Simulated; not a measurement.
# Bi4La2Au2, PBE: a self-consistent calculation at fixed positions

Program: an electronic-structure code (development build), plane waves with its own PAW datasets. The cell is a known structure type with other elements put in, then strained and with its atoms displaced. It was generated, and needn't be a real material.

## Input

Lengths are in Å, energies in eV and positions fractional. Keys for the starting density, mixing and convergence are left out.

```yaml
crystal:
  lattice:
    - [4.683011, -0.001342, -0.003652]
    - [-0.001342, 4.694852, -0.003254]
    - [-0.007741, -0.006896, 9.943735]
  atoms:
    - { symbol: Bi, position: [0.263617, 0.248886, 0.807473] }
    - { symbol: Bi, position: [0.714956, 0.722594, 0.183409] }
    - { symbol: La, position: [0.758366, 0.780834, 0.754511] }
    - { symbol: La, position: [0.247134, 0.230266, 0.231735] }
    - { symbol: Bi, position: [0.748075, 0.252605, 0.476796] }
    - { symbol: Bi, position: [0.254293, 0.768606, 0.501591] }
    - { symbol: Au, position: [0.769906, 0.235817, 0.999416] }
    - { symbol: Au, position: [0.219156, 0.734583, 0.01544] }
kpoints:
  mp_grid: { grid: [4, 4, 2], shift: [0.5, 0.5, 0.5] }
magnetization:
  spin_polarized: false
scf:
  occupations: { method: fermi_dirac }
  lower_state_search: "off"
hamiltonian:
  pseudopotentials: { kind: paw }
  xc: pbe
basis:
  ecutwfc: 420
```

## Result

- Free energy: -88389.9547 eV per cell, -11048.7443 eV per atom (its zero depends on the PAW datasets)
- Energy extrapolated to zero smearing: -88389.8890 eV per cell
- Valence electrons: 120
- k-points at the start of the run: 16
- Spin: not polarised

Electrons near each atom are the smooth valence density's integral over a sphere (radii in Å: Bi 1.40, La 1.40, Au 1.40). The spheres may overlap, only waves up to 11 Å⁻¹ are summed, and the values aren't ionic charges.

| Atom | Electrons |
|---|---|
| Bi 1 | 12.90 |
| Bi 2 | 12.94 |
| La 3 | 8.21 |
| La 4 | 8.25 |
| Bi 5 | 12.87 |
| Bi 6 | 12.87 |
| Au 7 | 17.84 |
| Au 8 | 17.85 |

Long-wave Fourier components of the smooth valence density, as its integral over the cell times exp(-iG·r), in electrons:

| h k l | d, Å | Re | Im |
|---|---|---|---|
| 0 0 1 | 9.944 | 20.3 | -3.22 |
| 0 0 2 | 4.972 | 23.2 | -2.02 |
| 0 1 0 | 4.695 | 1.39 | -0.37 |
| 1 0 0 | 4.683 | 1.53 | -0.11 |
| 0 1 -1 | 4.248 | -8.63 | -2.54 |
| 0 1 1 | 4.243 | 5.13 | 2.17 |
| 1 0 -1 | 4.239 | -3.11 | -0.98 |
| 1 0 1 | 4.234 | 10.8 | 1.49 |
| 0 1 -2 | 3.416 | -16.2 | -0.49 |
| 1 0 -2 | 3.412 | -0.40 | 0.31 |
| 0 1 2 | 3.411 | 16.7 | 2.13 |
| 1 0 2 | 3.406 | 10.9 | 1.20 |
| 1 -1 0 | 3.317 | -16.0 | 0.22 |
| 1 1 0 | 3.315 | 16.5 | -0.26 |

This state isn't known to be the ground state.
